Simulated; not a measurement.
# Co2SnMn, PBE: a self-consistent calculation at fixed positions

Program: an electronic-structure code (development build), plane waves with its own PAW datasets. The cell is a known structure type with other elements put in, then strained and with its atoms displaced. It was generated, and needn't be a real material.

## Input

Lengths are in Å, energies in eV and positions fractional. Keys for the starting density, mixing and convergence are left out.

```yaml
crystal:
  lattice:
    - [0.004292, 2.952758, 3.078781]
    - [3.096265, -0.021547, 3.10462]
    - [3.075608, 2.957939, -0.000889]
  atoms:
    - { symbol: Co, position: [0.276068, 0.225775, 0.241564] }
    - { symbol: Co, position: [0.727411, 0.802676, 0.739759] }
    - { symbol: Sn, position: [0.49922, 0.50499, 0.475833] }
    - { symbol: Mn, position: [0.018187, 0.027925, 0.050942] }
kpoints:
  mp_grid: { grid: [5, 5, 5], shift: [0.0, 0.5, 0.5] }
magnetization:
  spin_polarized: false
scf:
  occupations: { method: fermi_dirac }
  lower_state_search: "off"
hamiltonian:
  pseudopotentials: { kind: paw }
  xc: pbe
basis:
  ecutwfc: 420
```

## Result

- Free energy: -20173.7265 eV per cell, -5043.4316 eV per atom (its zero depends on the PAW datasets)
- Energy extrapolated to zero smearing: -20173.5437 eV per cell
- Valence electrons: 63
- k-points at the start of the run: 63
- Spin: not polarised

Electrons near each atom are the smooth valence density's integral over a sphere (radii in Å: Co 1.39, Sn 1.40, Mn 1.40). The spheres may overlap, only waves up to 11 Å⁻¹ are summed, and the values aren't ionic charges.

| Atom | Electrons |
|---|---|
| Co 1 | 16.81 |
| Co 2 | 16.77 |
| Sn 3 | 12.58 |
| Mn 4 | 14.57 |

Long-wave Fourier components of the smooth valence density, as the integral over the cell of the density times exp(-iG·r), in electrons:

| h k l | d, Å | Re | Im |
|---|---|---|---|
| 0 1 0 | 3.543 | 8.49 | -2.28 |
| 0 0 1 | 3.512 | 1.51 | -4.99 |
| 1 1 1 | 3.509 | -2.11 | -7.58 |
| 1 0 0 | 3.504 | -2.08 | -1.30 |
| 1 1 0 | 3.092 | -6.89 | -0.71 |
| 0 1 1 | 3.084 | -7.31 | -3.30 |
| 1 0 1 | 2.966 | -7.45 | -4.32 |
| 1 2 1 | 2.192 | 30.9 | -7.76 |
| 1 0 -1 | 2.175 | 33.9 | -0.60 |
| 0 1 -1 | 2.150 | 33.0 | -2.78 |
| 1 -1 0 | 2.143 | 32.2 | 2.16 |
| 1 1 2 | 2.132 | 30.2 | -4.45 |
| 2 1 1 | 2.131 | 31.6 | -5.58 |
| 1 2 0 | 1.866 | -4.26 | -1.74 |

This state isn't known to be the ground state. Spin polarisation was switched off, and a magnetic state may lie much lower.
